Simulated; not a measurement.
# Ta2Rh2, PBE: a self-consistent calculation at fixed positions

Program: an electronic-structure code (development build), plane waves with its own PAW datasets. The cell is a known structure type with other elements put in, at an estimated volume. It was generated, and needn't be a real material.

## Input

Lengths are in Å, energies in eV and positions fractional. Keys for the starting density, mixing and convergence are left out.

```yaml
crystal:
  lattice:
    - [4.52352444, 0.0, 0.0]
    - [0.0, 2.82143566, 0.0]
    - [0.0, 0.0, 4.82241777]
  atoms:
    - { symbol: Ta, position: [0.25, 0.0, 0.182] }
    - { symbol: Ta, position: [0.75, 0.0, 0.818] }
    - { symbol: Rh, position: [0.25, 0.5, 0.672], spin: 1, spin_axis: [0.09439, 0.82984, 0.54996] }
    - { symbol: Rh, position: [0.75, 0.5, 0.328], spin: 1, spin_axis: [-0.23829, 0.6387, 0.73163] }
kpoints:
  mp_grid: { grid: [4, 6, 4], shift: [0.5, 0.0, 0.0] }
magnetization:
  noncollinear: true
  spin_orbit: false
scf:
  occupations: { method: methfessel_paxton, width: 0.0341 }
hamiltonian:
  pseudopotentials: { kind: paw }
  xc: pbe
basis:
  ecutwfc: 420
```

## Result

- Free energy: -32671.7861 eV per cell, -8167.9465 eV per atom (its zero depends on the PAW datasets)
- Energy extrapolated to zero smearing: -32671.7859 eV per cell
- Valence electrons: 60
- k-points at the start of the run: 24
- Spin: spinor wavefunctions
- Total spin moment of the cell: about (0.0, 0.3, 0.2) μB

Electrons near each atom are the smooth valence density's integral over a sphere (radii in Å: Ta 1.40, Rh 1.40). The spheres may overlap, only waves up to 11 Å⁻¹ are summed, and the values aren't ionic charges. The spin moments are the program's own, under a smooth weight round each atom that overlaps its neighbours', so an atom can show some of a neighbour's spin and they needn't add up to the total.

| Atom | Electrons | Spin moment (x, y, z), μB |
|---|---|---|
| Ta 1 | 11.39 | -0.01, 0.08, 0.07 |
| Ta 2 | 11.39 | -0.01, 0.08, 0.07 |
| Rh 3 | 16.57 | 0.00, 0.01, 0.01 |
| Rh 4 | 16.57 | 0.00, 0.01, 0.01 |

Long-wave Fourier components of the smooth valence density, as the integral over the cell of the density times exp(-iG·r), in electrons:

| h k l | d, Å | Re | Im |
|---|---|---|---|
| 0 0 1 | 4.822 | -5.14 | 0.00 |
| 1 0 1 | 3.299 | 7.07 | 0.00 |
| 1 0 -1 | 3.299 | -7.07 | 0.00 |
| 0 1 0 | 2.821 | -8.23 | 0.00 |
| 0 1 1 | 2.435 | 12.2 | 0.00 |
| 0 1 -1 | 2.435 | 12.2 | 0.00 |
| 0 0 2 | 2.411 | -16.0 | 0.00 |
| 2 0 0 | 2.262 | -24.4 | 0.00 |
| 1 1 1 | 2.144 | -20.1 | 0.00 |
| 1 1 -1 | 2.144 | 20.1 | 0.00 |
| 1 -1 1 | 2.144 | -20.1 | 0.00 |
| 1 -1 -1 | 2.144 | 20.1 | 0.00 |
| 1 0 2 | 2.128 | -17.9 | 0.00 |
| 1 0 -2 | 2.128 | 17.9 | 0.00 |

This state isn't known to be the ground state.
